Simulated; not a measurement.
# TbP2Ni2, PBE +U: a self-consistent calculation at fixed positions

Program: an electronic-structure code (development build), plane waves with its own PAW datasets. The cell is a known structure type with other elements put in, at an estimated volume. It was generated, and needn't be a real material.

## Input

Lengths are in Å, energies in eV and positions fractional. Keys for the starting density, mixing and convergence are left out.

```yaml
crystal:
  lattice:
    - [0.0, 3.930252, 0.0]
    - [3.930252, 0.0, 0.0]
    - [1.965126, 1.965126, -4.716402]
  atoms:
    - { symbol: Tb, position: [0.0, 0.0, 0.0], spin: 6, spin_axis: [-0.6889, -0.41484, 0.59441] }
    - { symbol: P, position: [0.375, 0.375, 0.25] }
    - { symbol: P, position: [0.625, 0.625, 0.75] }
    - { symbol: Ni, position: [0.75, 0.25, 0.5], spin: 2, spin_axis: [0.91308, 0.40131, -0.07239] }
    - { symbol: Ni, position: [0.25, 0.75, 0.5], spin: 2, spin_axis: [0.43082, -0.1855, -0.88317] }
kpoints:
  mp_grid: { grid: [5, 5, 4], shift: [0.0, 0.0, 0.0] }
magnetization:
  noncollinear: true
  spin_orbit: false
scf:
  occupations: { method: gaussian, width: 0.058 }
hamiltonian:
  pseudopotentials: { kind: paw }
  xc: pbe
  hubbard:
    projectors: all-electron-ortho-atomic
    sites: [{ species: Tb, l: f, u_eff: 6.7 }]
basis:
  ecutwfc: 420
```

## Result

- Free energy: -23139.2007 eV per cell, -4627.8401 eV per atom (its zero depends on the PAW datasets)
- Energy extrapolated to zero smearing: -23139.1996 eV per cell
- Valence electrons: 65
- k-points at the start of the run: 100
- Spin: spinor wavefunctions
- Total spin moment of the cell: about (-4.2, -2.5, 3.6) μB

Electrons near each atom are the smooth valence density's integral over a sphere (radii in Å: Tb 1.40, P 1.39, Ni 1.38). The spheres may overlap, only waves up to 11 Å⁻¹ are summed, and the values aren't ionic charges. The spin moments are the program's own, under a smooth weight round each atom that overlaps its neighbours', so an atom can show some of a neighbour's spin and they needn't add up to the total.

| Atom | Electrons | Spin moment (x, y, z), μB |
|---|---|---|
| Tb 1 | 16.78 | -4.02, -2.42, 3.46 |
| P 2 | 4.95 | 0.01, 0.01, -0.01 |
| P 3 | 4.95 | 0.01, 0.01, -0.01 |
| Ni 4 | 18.11 | 0.01, 0.01, -0.01 |
| Ni 5 | 18.11 | 0.01, 0.01, -0.01 |

Eigenvalues of the Hubbard occupation matrices (spin and orbital together):

- Tb 1 4f: 0.00 0.00 0.00 0.01 0.01 0.01 1.00 1.00 1.00 1.00 1.00 1.00 1.00 1.00

Long-wave Fourier components of the smooth valence density, as its integral over the cell times exp(-iG·r), in electrons:

| h k l | d, Å | Re | Im |
|---|---|---|---|
| 0 0 1 | 4.716 | -16.9 | 0.00 |
| 0 1 0 | 3.628 | 9.60 | 0.00 |
| 0 1 1 | 3.628 | 9.60 | 0.00 |
| 1 0 0 | 3.628 | 9.60 | 0.00 |
| 1 0 1 | 3.628 | 9.60 | 0.00 |
| 1 1 1 | 2.779 | -12.6 | 0.00 |
| 1 -1 0 | 2.779 | -12.6 | 0.00 |
| 0 1 2 | 2.455 | 11.0 | 0.00 |
| 0 1 -1 | 2.455 | 11.0 | 0.00 |
| 1 0 2 | 2.455 | 11.0 | 0.00 |
| 1 0 -1 | 2.455 | 11.0 | 0.00 |
| 1 1 0 | 2.394 | 33.3 | 0.00 |
| 1 1 2 | 2.394 | 33.3 | 0.00 |
| 1 -1 1 | 2.394 | 33.3 | 0.00 |

This state isn't known to be the ground state. An open f shell has many self-consistent states, and a run often ends in a higher one.
